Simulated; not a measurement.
# FTiAg2S4, a composed functional: a self-consistent calculation at fixed positions

Program: an electronic-structure code (development build), plane waves with its own PAW datasets. The cell is a known structure type with other elements put in, at an estimated volume. It was generated, and needn't be a real material.

## Input

Lengths are in Å, energies in eV and positions fractional. Keys for the starting density, mixing and convergence are left out.

```yaml
crystal:
  lattice:
    - [-3.327753, 3.790005, 3.200283]
    - [3.327753, -3.790005, 3.200283]
    - [3.327753, 3.790005, -3.200283]
  atoms:
    - { symbol: F, position: [0.0, 0.0, 0.0] }
    - { symbol: Ti, position: [0.5, 0.0, 0.5], spin: 1.0 }
    - { symbol: Ag, position: [0.2041, 0.5, 0.7041] }
    - { symbol: Ag, position: [0.7959, 0.5, 0.2959] }
    - { symbol: S, position: [0.5335, 0.3959, 0.5262] }
    - { symbol: S, position: [0.8697, 0.0073, 0.4738] }
    - { symbol: S, position: [0.4665, 0.9927, 0.8624] }
    - { symbol: S, position: [0.1303, 0.6041, 0.1376] }
kpoints:
  mp_grid: { grid: [4, 4, 4], shift: [0.0, 0.0, 0.0] }
magnetization:
  spin_polarized: true
scf:
  occupations: { method: fermi_dirac }
hamiltonian:
  pseudopotentials: { kind: paw }
  xc:
    exchange: { pbe: { weight: 1.0, kappa: 1.155, mu: 0.1608 } }
    correlation: lda
basis:
  ecutwfc: 420
```

## Result

- Free energy: -22151.9693 eV per cell, -2768.9962 eV per atom (its zero depends on the PAW datasets)
- Energy extrapolated to zero smearing: -22151.8500 eV per cell
- Valence electrons: 81
- k-points at the start of the run: 18
- Spin: collinear
- Total spin moment of the cell: about 0.6 μB

Electrons near each atom are the smooth valence density's integral over a sphere (radii in Å: F 0.96, Ti 1.40, Ag 1.40, S 1.32). The spheres may overlap, only waves up to 11 Å⁻¹ are summed, and the values aren't ionic charges. The spin moments are the program's own, from other spheres that don't overlap.

| Atom | Electrons | Spin moment, μB |
|---|---|---|
| F 1 | 6.52 | 0.24 |
| Ti 2 | 11.45 | -0.01 |
| Ag 3 | 18.15 | 0.01 |
| Ag 4 | 18.15 | 0.01 |
| S 5 | 5.40 | 0.05 |
| S 6 | 5.40 | 0.05 |
| S 7 | 5.40 | 0.05 |
| S 8 | 5.40 | 0.05 |

Long-wave Fourier components of the smooth valence density, as its integral over the cell times exp(-iG·r), in electrons:

| h k l | d, Å | Re | Im |
|---|---|---|---|
| 0 0 1 | 5.001 | -15.2 | 0.00 |
| 1 -1 0 | 5.001 | -15.2 | 0.00 |
| 0 1 -1 | 4.890 | 3.50 | 0.00 |
| 1 0 0 | 4.890 | 3.50 | 0.00 |
| 0 1 0 | 4.613 | -13.6 | 0.00 |
| 1 0 -1 | 4.613 | -13.6 | 0.00 |
| 1 -1 1 | 3.790 | -16.9 | 0.00 |
| 1 -1 -1 | 3.328 | 31.3 | 0.00 |
| 1 1 -1 | 3.200 | 30.1 | 0.00 |
| 0 1 -2 | 2.929 | 32.8 | -7.80 |
| 1 0 1 | 2.929 | 32.8 | -7.80 |
| 1 -2 1 | 2.929 | 32.8 | -7.80 |
| 2 -1 0 | 2.929 | 32.8 | 7.80 |
| 0 1 1 | 2.751 | 6.15 | 4.87 |

This state isn't known to be the ground state.
